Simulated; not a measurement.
# SnMnBr6, r2SCAN: a self-consistent calculation at fixed positions

Program: an electronic-structure code (development build), plane waves with its own PAW datasets. The cell is a known structure type with other elements put in, at an estimated volume. It was generated, and needn't be a real material.

## Input

Lengths are in Å, energies in eV and positions fractional. Keys for the starting density, mixing and convergence are left out.

```yaml
crystal:
  lattice:
    - [3.536845, 6.125986, 0.0]
    - [-3.536845, 6.125986, 0.0]
    - [0.0, -4.083991, 6.161041]
  atoms:
    - { symbol: Sn, position: [0.0, 0.0, 0.0] }
    - { symbol: Mn, position: [0.5, 0.5, 0.5] }
    - { symbol: Br, position: [0.421, 0.809, 0.249] }
    - { symbol: Br, position: [0.019, 0.421, 0.249] }
    - { symbol: Br, position: [0.809, 0.019, 0.249] }
    - { symbol: Br, position: [0.579, 0.191, 0.751] }
    - { symbol: Br, position: [0.981, 0.579, 0.751] }
    - { symbol: Br, position: [0.191, 0.981, 0.751] }
kpoints:
  mp_grid: { grid: [3, 3, 3], shift: [0.0, 0.0, 0.0] }
magnetization:
  spin_polarized: false
scf:
  occupations: { method: fermi_dirac }
  lower_state_search: "off"
hamiltonian:
  pseudopotentials: { kind: paw }
  xc: r2scan
basis:
  ecutwfc: 500
```

## Result

- Free energy: -26699.7126 eV per cell, -3337.4641 eV per atom (its zero depends on the PAW datasets)
- Energy extrapolated to zero smearing: -26699.5791 eV per cell
- Valence electrons: 71
- k-points at the start of the run: 6
- Spin: not polarised

Electrons near each atom are the smooth valence density's integral over a sphere (radii in Å: Sn 1.40, Mn 1.40, Br 1.40). The spheres may overlap, only waves up to 11 Å⁻¹ are summed, and the values aren't ionic charges.

| Atom | Electrons |
|---|---|
| Sn 1 | 12.00 |
| Mn 2 | 13.44 |
| Br 3 | 6.01 |
| Br 4 | 6.01 |
| Br 5 | 6.01 |
| Br 6 | 6.01 |
| Br 7 | 6.01 |
| Br 8 | 6.01 |

Long-wave Fourier components of the smooth valence density, as its integral over the cell times exp(-iG·r), in electrons:

| h k l | d, Å | Re | Im |
|---|---|---|---|
| 0 0 1 | 6.161 | -1.22 | 0.00 |
| 0 1 0 | 5.815 | 3.70 | 0.00 |
| 1 0 0 | 5.815 | 3.70 | 0.00 |
| 1 1 -1 | 5.815 | 3.70 | 0.00 |
| 0 1 -1 | 5.106 | 20.2 | 0.00 |
| 1 0 -1 | 5.106 | 20.2 | 0.00 |
| 1 1 0 | 5.106 | 20.2 | 0.00 |
| 0 1 1 | 3.689 | 23.1 | 0.00 |
| 1 0 1 | 3.689 | 23.1 | 0.00 |
| 1 1 -2 | 3.689 | 23.1 | 0.00 |
| 1 -1 0 | 3.537 | 10.4 | 0.00 |
| 1 2 -1 | 3.537 | 10.4 | 0.00 |
| 2 1 -1 | 3.537 | 10.4 | 0.00 |
| 0 1 -2 | 3.165 | -5.39 | 0.00 |

This state isn't known to be the ground state.
